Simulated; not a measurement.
# Ge6Sn2, a composed functional: a self-consistent calculation at fixed positions

Program: an electronic-structure code (development build), plane waves with its own PAW datasets. The cell is a known structure type with other elements put in, at an estimated volume, with no exact symmetry. It was generated, and needn't be a real material.

## Input

Lengths are in Å, energies in eV and positions fractional. Keys for the starting density, mixing and convergence are left out.

```yaml
crystal:
  lattice:
    - [5.89487074, 0.00493734, -0.00455892]
    - [0.00388474, 4.67676597, 0.02665942]
    - [-0.00393553, 0.02925157, 5.08167626]
  atoms:
    - { symbol: Ge, position: [0.00131, 0.519469, 0.668141] }
    - { symbol: Ge, position: [0.465088, 0.974204, 0.318261] }
    - { symbol: Sn, position: [0.999153, 0.018028, 0.314154] }
    - { symbol: Sn, position: [0.475607, 0.490792, 0.665707] }
    - { symbol: Ge, position: [0.254771, 0.013125, 0.842104] }
    - { symbol: Ge, position: [0.765924, 0.993708, 0.858694] }
    - { symbol: Ge, position: [0.753377, 0.481739, 0.151796] }
    - { symbol: Ge, position: [0.245515, 0.497898, 0.155674] }
kpoints:
  mp_grid: { grid: [3, 4, 4], shift: [0.5, 0.0, 0.0] }
magnetization:
  spin_polarized: false
scf:
  occupations: { method: cold, width: 0.0118 }
  lower_state_search: "off"
hamiltonian:
  pseudopotentials: { kind: paw }
  xc: { exchange: r2scan, correlation: pbesol }
basis:
  ecutwfc: 500
```

## Result

- Free energy: -37938.6184 eV per cell, -4742.3273 eV per atom (its zero depends on the PAW datasets)
- Energy extrapolated to zero smearing: -37938.6184 eV per cell
- Valence electrons: 112
- k-points at the start of the run: 26
- Spin: not polarised

Electrons near each atom are the smooth valence density's integral over a sphere (radii in Å: Ge 1.40, Sn 1.40). The spheres may overlap, only waves up to 11 Å⁻¹ are summed, and the values aren't ionic charges.

| Atom | Electrons |
|---|---|
| Ge 1 | 12.90 |
| Ge 2 | 12.95 |
| Sn 3 | 12.42 |
| Sn 4 | 12.34 |
| Ge 5 | 13.01 |
| Ge 6 | 12.92 |
| Ge 7 | 12.92 |
| Ge 8 | 13.00 |

Long-wave Fourier components of the smooth valence density, as its integral over the cell times exp(-iG·r), in electrons:

| h k l | d, Å | Re | Im |
|---|---|---|---|
| 1 0 0 | 5.895 | 1.92 | -4.62 |
| 0 0 1 | 5.081 | 6.81 | -1.49 |
| 0 1 0 | 4.676 | -0.08 | -0.53 |
| 1 0 -1 | 3.852 | 1.11 | 0.84 |
| 1 0 1 | 3.846 | 0.72 | 4.88 |
| 1 1 0 | 3.667 | -1.87 | -1.53 |
| 1 -1 0 | 3.661 | -2.05 | 0.20 |
| 0 1 1 | 3.461 | 1.54 | -2.30 |
| 0 1 -1 | 3.422 | 3.04 | -1.03 |
| 1 1 1 | 2.985 | -4.55 | -0.60 |
| 1 -1 -1 | 2.984 | 0.24 | -2.00 |
| 1 1 -1 | 2.962 | 7.22 | 2.63 |
| 1 -1 1 | 2.956 | 3.32 | 3.23 |
| 2 0 0 | 2.947 | -4.13 | 8.76 |

This state isn't known to be the ground state.
